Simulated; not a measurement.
# TlCs2As6Bi, r2SCAN: a self-consistent calculation at fixed positions

Program: an electronic-structure code (development build), plane waves with its own PAW datasets. The cell is disordered. It was generated, and needn't be a real material.

## Input

Lengths are in Å, energies in eV and positions fractional. Keys for the starting density, mixing and convergence are left out.

```yaml
crystal:
  lattice:
    - [6.485209, -1.359894, 0.8276]
    - [1.374307, 5.586465, -0.981263]
    - [0.543199, 0.021371, 8.198353]
  atoms:
    - { symbol: Tl, position: [0.569735, 0.018975, 0.594396] }
    - { symbol: Cs, position: [0.168284, 0.916781, 0.93821] }
    - { symbol: Cs, position: [0.613787, 0.256224, 0.204437] }
    - { symbol: As, position: [0.841051, 0.773652, 0.291497] }
    - { symbol: As, position: [0.446868, 0.396387, 0.856811] }
    - { symbol: As, position: [0.970817, 0.772683, 0.578226] }
    - { symbol: As, position: [0.683638, 0.762655, 0.850427] }
    - { symbol: As, position: [0.153684, 0.112922, 0.42906] }
    - { symbol: As, position: [0.229615, 0.672398, 0.284992] }
    - { symbol: Bi, position: [0.978184, 0.378327, 0.74567] }
kpoints:
  mp_grid: { grid: [3, 3, 3], shift: [0.0, 0.0, 0.5] }
magnetization:
  spin_polarized: false
scf:
  occupations: { method: fermi_dirac }
  lower_state_search: "off"
hamiltonian:
  pseudopotentials: { kind: paw }
  xc: r2scan
basis:
  ecutwfc: 500
```

## Result

- Free energy: -64427.3807 eV per cell, -6442.7381 eV per atom (its zero depends on the PAW datasets)
- Energy extrapolated to zero smearing: -64427.2715 eV per cell
- Valence electrons: 136
- k-points at the start of the run: 14
- Spin: not polarised

Electrons near each atom are the smooth valence density's integral over a sphere (radii in Å: Tl 1.40, Cs 1.40, As 1.40, Bi 1.40). The spheres may overlap, only waves up to 11 Å⁻¹ are summed, and the values aren't ionic charges.

| Atom | Electrons |
|---|---|
| Tl 1 | 11.28 |
| Cs 2 | 6.73 |
| Cs 3 | 6.71 |
| As 4 | 13.87 |
| As 5 | 13.85 |
| As 6 | 13.99 |
| As 7 | 13.94 |
| As 8 | 13.86 |
| As 9 | 13.86 |
| Bi 10 | 12.78 |

Long-wave Fourier components of the smooth valence density, as its integral over the cell times exp(-iG·r), in electrons:

| h k l | d, Å | Re | Im |
|---|---|---|---|
| 0 0 1 | 7.973 | -15.7 | 11.3 |
| 1 0 0 | 6.554 | 12.5 | 2.18 |
| 0 1 0 | 5.765 | 5.16 | 21.5 |
| 1 0 1 | 5.618 | -34.4 | -2.96 |
| 0 1 -1 | 5.059 | -30.2 | 2.80 |
| 1 0 -1 | 4.645 | -9.25 | 12.3 |
| 1 1 0 | 4.422 | -12.5 | 19.0 |
| 0 1 1 | 4.362 | -6.82 | -11.1 |
| 1 -1 0 | 4.241 | 16.8 | -12.8 |
| 1 -1 1 | 4.179 | -2.17 | 10.2 |
| 0 0 2 | 3.987 | -20.5 | 24.8 |
| 1 1 1 | 3.884 | 18.1 | -20.2 |
| 1 1 -1 | 3.850 | 1.81 | 11.9 |
| 1 0 2 | 3.739 | 9.33 | -15.8 |

This state isn't known to be the ground state.
